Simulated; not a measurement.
# SnTa2O3F3, revPBE: a self-consistent calculation at fixed positions

Program: an electronic-structure code (development build), plane waves with its own PAW datasets. The cell is a stack of two films. It was generated, and needn't be a real material.

## Input

Lengths are in Å, energies in eV and positions fractional. Keys for the starting density, mixing and convergence are left out.

```yaml
crystal:
  lattice:
    - [3.969948, 0.062532, -0.064689]
    - [0.062532, 3.861154, 0.009994]
    - [-0.142814, 0.022064, 8.601058]
  atoms:
    - { symbol: Sn, position: [0.083139, 0.286293, 0.10942] }
    - { symbol: Ta, position: [0.603004, 0.789908, 0.339478] }
    - { symbol: O, position: [0.094086, 0.789617, 0.337318] }
    - { symbol: O, position: [0.596474, 0.270791, 0.340423] }
    - { symbol: O, position: [0.593938, 0.777569, 0.113663] }
    - { symbol: Ta, position: [0.49537, 0.245627, 0.610906] }
    - { symbol: F, position: [0.499199, 0.75566, 0.607836] }
    - { symbol: F, position: [0.492408, 0.249238, 0.842727] }
    - { symbol: F, position: [0.997236, 0.231909, 0.612364] }
kpoints:
  mp_grid: { grid: [5, 5, 2], shift: [0.5, 0.0, 0.0] }
magnetization:
  spin_polarized: false
scf:
  occupations: { method: fermi_dirac }
  lower_state_search: "off"
hamiltonian:
  pseudopotentials: { kind: paw }
  xc: revpbe
basis:
  ecutwfc: 420
```

## Result

- Free energy: -30049.7295 eV per cell, -3338.8588 eV per atom (its zero depends on the PAW datasets)
- Energy extrapolated to zero smearing: -30049.6788 eV per cell
- Valence electrons: 79
- k-points at the start of the run: 26
- Spin: not polarised

Electrons near each atom are the smooth valence density's integral over a sphere (radii in Å: Sn 1.40, Ta 1.40, O 0.95, F 0.96). The spheres may overlap, only waves up to 11 Å⁻¹ are summed, and the values aren't ionic charges.

| Atom | Electrons |
|---|---|
| Sn 1 | 11.86 |
| Ta 2 | 12.20 |
| O 3 | 5.78 |
| O 4 | 5.87 |
| O 5 | 5.62 |
| Ta 6 | 11.95 |
| F 7 | 6.89 |
| F 8 | 6.71 |
| F 9 | 6.82 |

Long-wave Fourier components of the smooth valence density, as its integral over the cell times exp(-iG·r), in electrons:

| h k l | d, Å | Re | Im |
|---|---|---|---|
| 0 0 1 | 8.598 | -13.7 | -9.91 |
| 0 0 2 | 4.299 | -4.21 | -12.8 |
| 1 0 0 | 3.967 | -17.1 | 2.65 |
| 0 1 0 | 3.860 | 2.55 | -10.8 |
| 1 0 -1 | 3.648 | 6.09 | 3.03 |
| 1 0 1 | 3.558 | 12.3 | -11.0 |
| 0 1 1 | 3.529 | 10.7 | -5.02 |
| 0 1 -1 | 3.513 | -16.8 | -3.73 |
| 1 0 -2 | 2.964 | 8.47 | 4.58 |
| 0 1 2 | 2.880 | -10.7 | -0.39 |
| 1 0 2 | 2.868 | -1.28 | -8.29 |
| 0 0 3 | 2.866 | 11.6 | 3.37 |
| 0 1 -2 | 2.864 | 8.71 | -4.16 |
| 1 1 0 | 2.812 | -6.90 | -5.43 |

This state isn't known to be the ground state.
